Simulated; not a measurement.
# Bi4Th2, PBE: a self-consistent calculation at fixed positions

Program: an electronic-structure code (development build), plane waves with its own PAW datasets. The cell matches entry 9008341 of the Crystallography Open Database, at 1.015 times its volume per atom.

## Input

Lengths are in Å, energies in eV and positions fractional. Keys for the starting density, mixing and convergence are left out.

```yaml
crystal:
  lattice:
    - [4.514874, 0.0, 0.0]
    - [0.0, 4.514874, 0.0]
    - [0.0, 0.0, 9.345346]
  atoms:
    - { symbol: Bi, position: [0.0, 0.0, 0.0] }
    - { symbol: Bi, position: [0.5, 0.5, 0.0] }
    - { symbol: Bi, position: [0.5, 0.0, 0.63] }
    - { symbol: Bi, position: [0.0, 0.5, 0.37] }
    - { symbol: Th, position: [0.5, 0.0, 0.28] }
    - { symbol: Th, position: [0.0, 0.5, 0.72] }
kpoints:
  mp_grid: { grid: [4, 4, 2], shift: [0.5, 0.5, 0.0] }
magnetization:
  spin_polarized: false
scf:
  occupations: { method: methfessel_paxton, width: 0.0342 }
  lower_state_search: "off"
hamiltonian:
  pseudopotentials: { kind: paw }
  xc: pbe
basis:
  ecutwfc: 420
```

## Result

- Free energy: -76056.6455 eV per cell, -12676.1076 eV per atom (its zero depends on the PAW datasets)
- Energy extrapolated to zero smearing: -76056.6452 eV per cell
- Valence electrons: 84
- k-points at the start of the run: 6
- Spin: not polarised

Electrons near each atom are the smooth valence density's integral over a sphere (radii in Å: Bi 1.40, Th 1.40). The spheres may overlap, only waves up to 11 Å⁻¹ are summed, and the values aren't ionic charges.

| Atom | Electrons |
|---|---|
| Bi 1 | 12.92 |
| Bi 2 | 12.92 |
| Bi 3 | 13.01 |
| Bi 4 | 13.01 |
| Th 5 | 8.49 |
| Th 6 | 8.49 |

Long-wave Fourier components of the smooth valence density, as its integral over the cell times exp(-iG·r), in electrons:

| h k l | d, Å | Re | Im |
|---|---|---|---|
| 0 0 1 | 9.345 | 4.76 | 0.00 |
| 0 0 2 | 4.673 | 7.63 | 0.00 |
| 0 1 1 | 4.065 | 0.00 | 3.10 |
| 0 1 -1 | 4.065 | 0.00 | -3.10 |
| 1 0 1 | 4.065 | 0.00 | -3.10 |
| 1 0 -1 | 4.065 | 0.00 | 3.10 |
| 0 1 2 | 3.247 | 0.00 | -14.0 |
| 0 1 -2 | 3.247 | 0.00 | 14.0 |
| 1 0 2 | 3.247 | 0.00 | 14.0 |
| 1 0 -2 | 3.247 | 0.00 | -14.0 |
| 1 1 0 | 3.192 | -8.47 | 0.00 |
| 1 -1 0 | 3.192 | -8.47 | 0.00 |
| 0 0 3 | 3.115 | 33.3 | 0.00 |
| 1 1 1 | 3.021 | 28.2 | 0.00 |

This state isn't known to be the ground state.
